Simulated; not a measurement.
# Ba2Ag4S4, r2SCAN: a self-consistent calculation at fixed positions

Program: an electronic-structure code (development build), plane waves with its own PAW datasets. The cell is strained, with displaced atoms. It was generated, and needn't be a real material.

## Input

Lengths are in Å, energies in eV and positions fractional. Keys for the starting density, mixing and convergence are left out.

```yaml
crystal:
  lattice:
    - [6.869236, 3.810578, -0.002145]
    - [-2.284406, 3.801331, 0.028885]
    - [-0.025449, 0.040015, 7.101846]
  atoms:
    - { symbol: Ba, position: [0.00113, 0.011323, 0.97576] }
    - { symbol: Ba, position: [0.511021, 0.516304, 0.982971] }
    - { symbol: Ag, position: [0.17316, 0.459009, 0.608143] }
    - { symbol: Ag, position: [0.68715, 0.951368, 0.60962] }
    - { symbol: Ag, position: [0.375527, 0.977143, 0.401891] }
    - { symbol: Ag, position: [0.832564, 0.493089, 0.369402] }
    - { symbol: S, position: [0.127285, 0.495733, 0.237741] }
    - { symbol: S, position: [0.665534, 0.993341, 0.260049] }
    - { symbol: S, position: [0.360576, 0.030594, 0.710419] }
    - { symbol: S, position: [0.856861, 0.450841, 0.740304] }
kpoints:
  mp_grid: { grid: [3, 4, 3], shift: [0.0, 0.0, 0.5] }
magnetization:
  spin_polarized: false
scf:
  occupations: { method: gaussian, width: 0.0124 }
  lower_state_search: "off"
hamiltonian:
  pseudopotentials: { kind: paw }
  xc: r2scan
basis:
  ecutwfc: 500
```

## Result

- Free energy: -45977.3075 eV per cell, -4597.7307 eV per atom (its zero depends on the PAW datasets)
- Energy extrapolated to zero smearing: -45977.3075 eV per cell
- Valence electrons: 120
- k-points at the start of the run: 19
- Spin: not polarised

Electrons near each atom are the smooth valence density's integral over a sphere (radii in Å: Ba 1.40, Ag 1.40, S 1.32). The spheres may overlap, only waves up to 11 Å⁻¹ are summed, and the values aren't ionic charges.

| Atom | Electrons |
|---|---|
| Ba 1 | 7.41 |
| Ba 2 | 7.35 |
| Ag 3 | 17.99 |
| Ag 4 | 18.05 |
| Ag 5 | 18.19 |
| Ag 6 | 18.05 |
| S 7 | 5.33 |
| S 8 | 5.40 |
| S 9 | 5.50 |
| S 10 | 5.37 |

Long-wave Fourier components of the smooth valence density, as the integral over the cell of the density times exp(-iG·r), in electrons:

| h k l | d, Å | Re | Im |
|---|---|---|---|
| 1 0 0 | 7.851 | -1.33 | 4.92 |
| 0 0 1 | 7.101 | -39.2 | 1.04 |
| 1 0 -1 | 5.267 | 0.22 | -1.00 |
| 1 0 1 | 5.266 | 7.61 | 0.81 |
| 0 1 0 | 4.432 | -0.26 | 0.40 |
| 2 0 0 | 3.925 | -19.6 | 4.33 |
| 1 -1 0 | 3.918 | -23.6 | 9.03 |
| 1 1 0 | 3.804 | -33.7 | -4.00 |
| 0 1 1 | 3.782 | -0.62 | 1.14 |
| 0 1 -1 | 3.738 | -4.90 | -3.90 |
| 0 0 2 | 3.551 | 4.70 | -0.09 |
| 1 -1 -1 | 3.448 | 47.0 | -14.8 |
| 2 0 -1 | 3.436 | 9.42 | -0.12 |
| 2 0 1 | 3.435 | 44.6 | -9.25 |

This state isn't known to be the ground state.
